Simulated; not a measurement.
# B4Ag4Sr, revPBE: a self-consistent calculation at fixed positions

Program: an electronic-structure code (development build), plane waves with its own PAW datasets. The cell is a crystal's, with a point defect. It was generated, and needn't be a real material.

## Input

Lengths are in Å, energies in eV and positions fractional. Keys for the starting density, mixing and convergence are left out.

```yaml
crystal:
  lattice:
    - [-2.056342, 2.060174, 4.917456]
    - [4.114956, 0.000298, 0.000825]
    - [2.056939, 6.178485, -4.916356]
  atoms:
    - { symbol: B, position: [0.113759, 0.415839, 0.30131] }
    - { symbol: B, position: [0.558853, 0.378591, 0.79805] }
    - { symbol: B, position: [0.39892, 0.577714, 0.200487] }
    - { symbol: B, position: [0.895848, 0.647967, 0.691244] }
    - { symbol: Ag, position: [0.091976, 0.241362, 0.613248] }
    - { symbol: Ag, position: [0.627342, 0.325833, 0.112213] }
    - { symbol: Ag, position: [0.379659, 0.745194, 0.881303] }
    - { symbol: Ag, position: [0.907249, 0.722186, 0.400514] }
    - { symbol: Sr, position: [0.979265, 0.003648, 0.982622] }
kpoints:
  mp_grid: { grid: [4, 5, 3], shift: [0.5, 0.0, 0.0] }
magnetization:
  spin_polarized: false
scf:
  occupations: { method: cold, width: 0.0634 }
  lower_state_search: "off"
hamiltonian:
  pseudopotentials: { kind: paw }
  xc: revpbe
basis:
  ecutwfc: 420
```

## Result

- Free energy: -34552.6567 eV per cell, -3839.1841 eV per atom (its zero depends on the PAW datasets)
- Energy extrapolated to zero smearing: -34552.6565 eV per cell
- Valence electrons: 98
- k-points at the start of the run: 30
- Spin: not polarised

Electrons near each atom are the smooth valence density's integral over a sphere (radii in Å: B 1.15, Ag 1.40, Sr 1.40). The spheres may overlap, only waves up to 11 Å⁻¹ are summed, and the values aren't ionic charges.

| Atom | Electrons |
|---|---|
| B 1 | 2.38 |
| B 2 | 2.34 |
| B 3 | 2.39 |
| B 4 | 2.36 |
| Ag 5 | 18.14 |
| Ag 6 | 18.17 |
| Ag 7 | 18.17 |
| Ag 8 | 18.10 |
| Sr 9 | 8.11 |

Long-wave Fourier components of the smooth valence density, as its integral over the cell times exp(-iG·r), in electrons:

| h k l | d, Å | Re | Im |
|---|---|---|---|
| 0 0 1 | 7.598 | 6.98 | 2.63 |
| 1 0 0 | 5.131 | 10.7 | 0.89 |
| 1 0 -1 | 4.918 | -54.5 | 0.09 |
| 1 0 1 | 3.800 | -11.0 | 1.45 |
| 0 0 2 | 3.799 | 10.3 | 0.71 |
| 0 1 0 | 3.797 | -8.42 | 1.43 |
| 1 -1 -1 | 3.796 | 10.2 | 0.57 |
| 0 1 1 | 3.619 | 1.09 | 6.99 |
| 1 -1 0 | 3.618 | 6.50 | -3.66 |
| 1 0 -2 | 3.550 | 3.79 | 3.41 |
| 0 1 -1 | 3.210 | 1.78 | -6.84 |
| 1 -1 -2 | 3.209 | 6.13 | 3.82 |
| 0 1 2 | 2.912 | -39.0 | 4.62 |
| 1 -1 1 | 2.911 | -36.2 | 0.03 |

This state isn't known to be the ground state.
